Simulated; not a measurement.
# Ga2Tb, a composed functional: a self-consistent calculation at fixed positions

Program: an electronic-structure code (development build), plane waves with its own PAW datasets. The cell matches entry 1527395 of the Crystallography Open Database, at 0.990 times its volume per atom.

## Input

Lengths are in Å, energies in eV and positions fractional. Keys for the starting density, mixing and convergence are left out.

```yaml
crystal:
  lattice:
    - [4.16585714, 0.0, 0.0]
    - [-2.08292857, 3.60774191, 0.0]
    - [0.0, 0.0, 4.00141541]
  atoms:
    - { symbol: Ga, position: [0.3333, 0.6667, 0.5] }
    - { symbol: Ga, position: [0.6666, 0.3333, 0.5] }
    - { symbol: Tb, position: [0.0, 0.0, 0.0] }
kpoints:
  mp_grid: { grid: [5, 5, 5], shift: [0.0, 0.0, 0.0] }
magnetization:
  spin_polarized: false
scf:
  occupations: { method: fermi_dirac }
  lower_state_search: "off"
hamiltonian:
  pseudopotentials: { kind: paw }
  xc:
    exchange: { pbe: { weight: 1.0, kappa: 0.534, mu: 0.1733 } }
    correlation: pbe
basis:
  ecutwfc: 420
```

## Result

- Free energy: -17393.8634 eV per cell, -5797.9545 eV per atom (its zero depends on the PAW datasets)
- Energy extrapolated to zero smearing: -17393.4426 eV per cell
- Valence electrons: 45
- k-points at the start of the run: 27
- Spin: not polarised

Electrons near each atom are the smooth valence density's integral over a sphere (radii in Å: Ga 1.40, Tb 1.40). The spheres may overlap, only waves up to 11 Å⁻¹ are summed, and the values aren't ionic charges.

| Atom | Electrons |
|---|---|
| Ga 1 | 12.34 |
| Ga 2 | 12.34 |
| Tb 3 | 16.93 |

Long-wave Fourier components of the smooth valence density, as its integral over the cell times exp(-iG·r), in electrons:

| h k l | d, Å | Re | Im |
|---|---|---|---|
| 0 0 1 | 4.001 | -6.81 | 0.00 |
| 0 1 0 | 3.608 | 3.17 | 0.00 |
| 1 0 0 | 3.608 | 3.17 | 0.00 |
| 1 -1 0 | 3.608 | 3.17 | 0.00 |
| 0 1 1 | 2.679 | 19.1 | 0.00 |
| 0 1 -1 | 2.679 | 19.1 | 0.00 |
| 1 0 1 | 2.679 | 19.1 | 0.00 |
| 1 0 -1 | 2.679 | 19.1 | 0.00 |
| 1 -1 1 | 2.679 | 19.1 | 0.00 |
| 1 -1 -1 | 2.679 | 19.1 | 0.00 |
| 1 1 0 | 2.083 | 22.3 | 0.00 |
| 1 -2 0 | 2.083 | 22.3 | 0.00 |
| 2 -1 0 | 2.083 | 22.3 | 0.01 |
| 0 0 2 | 2.001 | 21.6 | 0.00 |

This state isn't known to be the ground state.
